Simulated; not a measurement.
# Fe2O6La2, r2SCAN +U: a self-consistent calculation at fixed positions

Program: an electronic-structure code (development build), plane waves with its own PAW datasets. The cell is a slab in vacuum. It was generated, and needn't be a real material.

## Input

Lengths are in Å, energies in eV and positions fractional. Keys for the starting density, mixing and convergence are left out.

```yaml
crystal:
  lattice:
    - [3.936898, 0.0, 0.0]
    - [-0.092296, 3.862609, 0.0]
    - [0.0, 0.0, 16.637877]
  atoms:
    - { symbol: Fe, position: [0.550865, 0.472768, 0.164139], spin: 4.0 }
    - { symbol: Fe, position: [0.495886, 0.446655, 0.413712], spin: -4.0 }
    - { symbol: O, position: [0.036029, 0.477926, 0.17218] }
    - { symbol: O, position: [0.090747, 0.416526, 0.407846] }
    - { symbol: O, position: [0.549056, 0.000342, 0.179894] }
    - { symbol: O, position: [0.498455, 0.935648, 0.421656] }
    - { symbol: O, position: [0.490789, 0.546829, 0.057013] }
    - { symbol: O, position: [0.487715, 0.423077, 0.277099] }
    - { symbol: La, position: [0.990456, 0.036865, 0.055033] }
    - { symbol: La, position: [0.014391, 0.941386, 0.291851] }
kpoints:
  mp_grid: { grid: [5, 5, 1], shift: [0.5, 0.5, 0.0] }
magnetization:
  spin_polarized: true
scf:
  occupations: { method: gaussian, width: 0.0901 }
  lower_state_search: "off"
hamiltonian:
  pseudopotentials: { kind: paw }
  xc: r2scan
  hubbard:
    projectors: all-electron-ortho-atomic
    sites: [{ species: Fe, l: d, u_eff: 4.78 }]
basis:
  ecutwfc: 500
```

## Result

- Free energy: -24913.8377 eV per cell, -2491.3838 eV per atom (its zero depends on the PAW datasets)
- Energy extrapolated to zero smearing: -24913.8356 eV per cell
- Valence electrons: 90
- k-points at the start of the run: 13
- Spin: collinear
- Total spin moment of the cell: about 0.0 μB

Electrons near each atom are the smooth valence density's integral over a sphere (radii in Å: Fe 1.40, O 0.95, La 1.40). The spheres may overlap, only waves up to 11 Å⁻¹ are summed, and the values aren't ionic charges. The spin moments are the program's own, from other spheres that don't overlap.

| Atom | Electrons | Spin moment, μB |
|---|---|---|
| Fe 1 | 16.73 | 3.84 |
| Fe 2 | 16.47 | -3.33 |
| O 3 | 5.77 | 0.17 |
| O 4 | 5.84 | -0.16 |
| O 5 | 5.79 | 0.18 |
| O 6 | 5.68 | -0.10 |
| O 7 | 5.70 | 0.08 |
| O 8 | 5.72 | 0.00 |
| La 9 | 8.08 | -0.07 |
| La 10 | 8.03 | 0.00 |

Long-wave Fourier components of the smooth valence density, as its integral over the cell times exp(-iG·r), in electrons:

| h k l | d, Å | Re | Im |
|---|---|---|---|
| 0 0 1 | 16.638 | 1.32 | -60.1 |
| 0 0 2 | 8.319 | -3.52 | -2.34 |
| 0 0 3 | 5.546 | -9.16 | -25.2 |
| 0 0 4 | 4.160 | -14.0 | 20.2 |
| 1 0 0 | 3.936 | -24.2 | 0.29 |
| 0 1 0 | 3.863 | -22.6 | -7.58 |
| 1 0 1 | 3.830 | 6.57 | 21.3 |
| 1 0 -1 | 3.830 | 4.21 | -11.2 |
| 0 1 1 | 3.763 | -2.66 | 18.4 |
| 0 1 -1 | 3.763 | 8.01 | -13.5 |
| 1 0 2 | 3.558 | 6.28 | -2.99 |
| 1 0 -2 | 3.558 | -7.33 | -2.29 |
| 0 1 2 | 3.503 | 2.79 | 1.93 |
| 0 1 -2 | 3.503 | -0.80 | -0.94 |

This state isn't known to be the ground state.
